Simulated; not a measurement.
# TmO6Ba2Nb, a composed functional +U: a self-consistent calculation at fixed positions

Program: an electronic-structure code (development build), plane waves with its own PAW datasets. The cell is a known structure type with other elements put in, at an estimated volume. It was generated, and needn't be a real material.

## Input

Lengths are in Å, energies in eV and positions fractional. Keys for the starting density, mixing and convergence are left out.

```yaml
crystal:
  lattice:
    - [0.0, 4.169626, 4.169626]
    - [4.169626, 0.0, 4.169626]
    - [4.169626, 4.169626, 0.0]
  atoms:
    - { symbol: Tm, position: [0.0, 0.0, 0.0], spin: 2.0 }
    - { symbol: O, position: [0.7335, 0.2665, 0.2665] }
    - { symbol: O, position: [0.2665, 0.7335, 0.2665] }
    - { symbol: O, position: [0.2665, 0.7335, 0.7335] }
    - { symbol: O, position: [0.7335, 0.2665, 0.7335] }
    - { symbol: O, position: [0.2665, 0.2665, 0.7335] }
    - { symbol: O, position: [0.7335, 0.7335, 0.2665] }
    - { symbol: Ba, position: [0.25, 0.25, 0.25] }
    - { symbol: Ba, position: [0.75, 0.75, 0.75] }
    - { symbol: Nb, position: [0.5, 0.5, 0.5], spin: 1.0 }
kpoints:
  mp_grid: { grid: [4, 4, 4], shift: [0.0, 0.0, 0.0] }
magnetization:
  spin_polarized: true
scf:
  occupations: { method: fermi_dirac }
hamiltonian:
  pseudopotentials: { kind: paw }
  xc: { exchange: r2scan, correlation: pbe }
  hubbard:
    sites:
      - { species: Tm, l: f, u_eff: 4.55 }
      - { species: O, l: p, u_eff: 6.57 }
    projectors: all-electron-ortho-atomic
basis:
  ecutwfc: 500
```

## Result

- Free energy: -32827.8106 eV per cell, -3282.7811 eV per atom (its zero depends on the PAW datasets)
- Energy extrapolated to zero smearing: -32827.8106 eV per cell
- Valence electrons: 92
- k-points at the start of the run: 36 (the crystal's symmetry wasn't imposed)
- Spin: collinear
- Total spin moment of the cell: about 2.0 μB

Electrons near each atom are the smooth valence density's integral over a sphere (radii in Å: Tm 1.40, O 0.95, Ba 1.40, Nb 1.40). The spheres may overlap, only waves up to 11 Å⁻¹ are summed, and the values aren't ionic charges. The spin moments are the program's own, from other spheres that don't overlap.

| Atom | Electrons | Spin moment, μB |
|---|---|---|
| Tm 1 | 20.89 | 1.99 |
| O 2 | 5.89 | 0.00 |
| O 3 | 5.89 | 0.00 |
| O 4 | 5.89 | 0.00 |
| O 5 | 5.89 | 0.00 |
| O 6 | 5.89 | 0.00 |
| O 7 | 5.89 | 0.00 |
| Ba 8 | 7.31 | 0.00 |
| Ba 9 | 7.31 | 0.00 |
| Nb 10 | 12.16 | 0.00 |

Long-wave Fourier components of the smooth valence density, as its integral over the cell times exp(-iG·r), in electrons:

| h k l | d, Å | Re | Im |
|---|---|---|---|
| 0 0 1 | 4.815 | 6.20 | 0.00 |
| 0 1 0 | 4.815 | 6.20 | 0.00 |
| 1 0 0 | 4.815 | 6.20 | 0.00 |
| 1 1 1 | 4.815 | 6.20 | 0.00 |
| 0 1 1 | 4.170 | 26.9 | 0.00 |
| 1 0 1 | 4.170 | 26.9 | 0.00 |
| 1 1 0 | 4.170 | 26.9 | 0.00 |
| 0 1 -1 | 2.948 | 19.6 | 0.00 |
| 1 0 -1 | 2.948 | 19.6 | 0.00 |
| 1 1 2 | 2.948 | 19.6 | 0.00 |
| 1 -1 0 | 2.948 | 19.6 | 0.00 |
| 1 2 1 | 2.948 | 19.6 | 0.00 |
| 2 1 1 | 2.948 | 19.6 | 0.00 |
| 0 1 2 | 2.514 | 9.49 | 0.00 |

This state isn't known to be the ground state. An open f shell has many self-consistent states, and a run often ends in a higher one.
